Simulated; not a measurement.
# Cl12Ag4, r2SCAN: a self-consistent calculation at fixed positions

Program: an electronic-structure code (development build), plane waves with its own PAW datasets. The cell is a known structure type with other elements put in, at an estimated volume. It was generated, and needn't be a real material.

## Input

Lengths are in Å, energies in eV and positions fractional. Keys for the starting density, mixing and convergence are left out.

```yaml
crystal:
  lattice:
    - [-3.522409, 4.971918, 0.0]
    - [3.522409, 0.0, 10.552022]
    - [3.522409, 4.971918, 0.0]
  atoms:
    - { symbol: Cl, position: [0.2784, 0.0746, 0.4476] }
    - { symbol: Cl, position: [0.7962, 0.0746, 0.9778] }
    - { symbol: Cl, position: [0.9778, 0.4254, 0.7962] }
    - { symbol: Cl, position: [0.4476, 0.4254, 0.2784] }
    - { symbol: Cl, position: [0.7216, 0.9254, 0.5524] }
    - { symbol: Cl, position: [0.2038, 0.9254, 0.0222] }
    - { symbol: Cl, position: [0.0222, 0.5746, 0.2038] }
    - { symbol: Cl, position: [0.5524, 0.5746, 0.7216] }
    - { symbol: Ag, position: [0.04164, 0.08328, 0.20836] }
    - { symbol: Ag, position: [0.20836, 0.41672, 0.04164] }
    - { symbol: Ag, position: [0.95836, 0.91672, 0.79164] }
    - { symbol: Ag, position: [0.79164, 0.58328, 0.95836] }
    - { symbol: Cl, position: [0.3445, 0.25, 0.9055] }
    - { symbol: Cl, position: [0.9055, 0.25, 0.3445] }
    - { symbol: Cl, position: [0.6555, 0.75, 0.0945] }
    - { symbol: Cl, position: [0.0945, 0.75, 0.6555] }
kpoints:
  mp_grid: { grid: [3, 2, 3], shift: [0.5, 0.5, 0.5] }
magnetization:
  spin_polarized: false
scf:
  occupations: { method: fermi_dirac }
  lower_state_search: "off"
hamiltonian:
  pseudopotentials: { kind: paw }
  xc: r2scan
basis:
  ecutwfc: 500
```

## Result

- Free energy: -43420.9019 eV per cell, -2713.8064 eV per atom (its zero depends on the PAW datasets)
- Energy extrapolated to zero smearing: -43420.5354 eV per cell
- Valence electrons: 160
- k-points at the start of the run: 6
- Spin: not polarised

Electrons near each atom are the smooth valence density's integral over a sphere (radii in Å: Cl 1.28, Ag 1.40). The spheres may overlap, only waves up to 11 Å⁻¹ are summed, and the values aren't ionic charges.

| Atom | Electrons |
|---|---|
| Cl 1 | 6.19 |
| Cl 2 | 6.19 |
| Cl 3 | 6.19 |
| Cl 4 | 6.19 |
| Cl 5 | 6.19 |
| Cl 6 | 6.19 |
| Cl 7 | 6.19 |
| Cl 8 | 6.19 |
| Ag 9 | 18.32 |
| Ag 10 | 18.32 |
| Ag 11 | 18.32 |
| Ag 12 | 18.32 |
| Cl 13 | 6.24 |
| Cl 14 | 6.24 |
| Cl 15 | 6.24 |
| Cl 16 | 6.24 |

Long-wave Fourier components of the smooth valence density, as its integral over the cell times exp(-iG·r), in electrons:

| h k l | d, Å | Re | Im |
|---|---|---|---|
| 0 0 1 | 5.546 | 45.1 | 0.00 |
| 0 1 1 | 5.546 | -45.1 | 0.00 |
| 1 0 0 | 5.546 | 45.1 | 0.00 |
| 1 -1 0 | 5.546 | 45.1 | 0.00 |
| 0 2 0 | 5.276 | 36.4 | 0.00 |
| 1 1 1 | 4.498 | -32.9 | 0.00 |
| 1 -1 1 | 4.498 | 32.9 | 0.00 |
| 0 1 -1 | 4.451 | 3.04 | 0.00 |
| 0 2 1 | 4.451 | -3.04 | 0.00 |
| 1 1 0 | 4.451 | -3.04 | 0.00 |
| 1 -2 0 | 4.451 | -3.04 | 0.00 |
| 0 2 -1 | 3.402 | 32.6 | 0.00 |
| 0 3 1 | 3.402 | -32.6 | 0.00 |
| 1 2 0 | 3.402 | 32.6 | 0.00 |

This state isn't known to be the ground state.
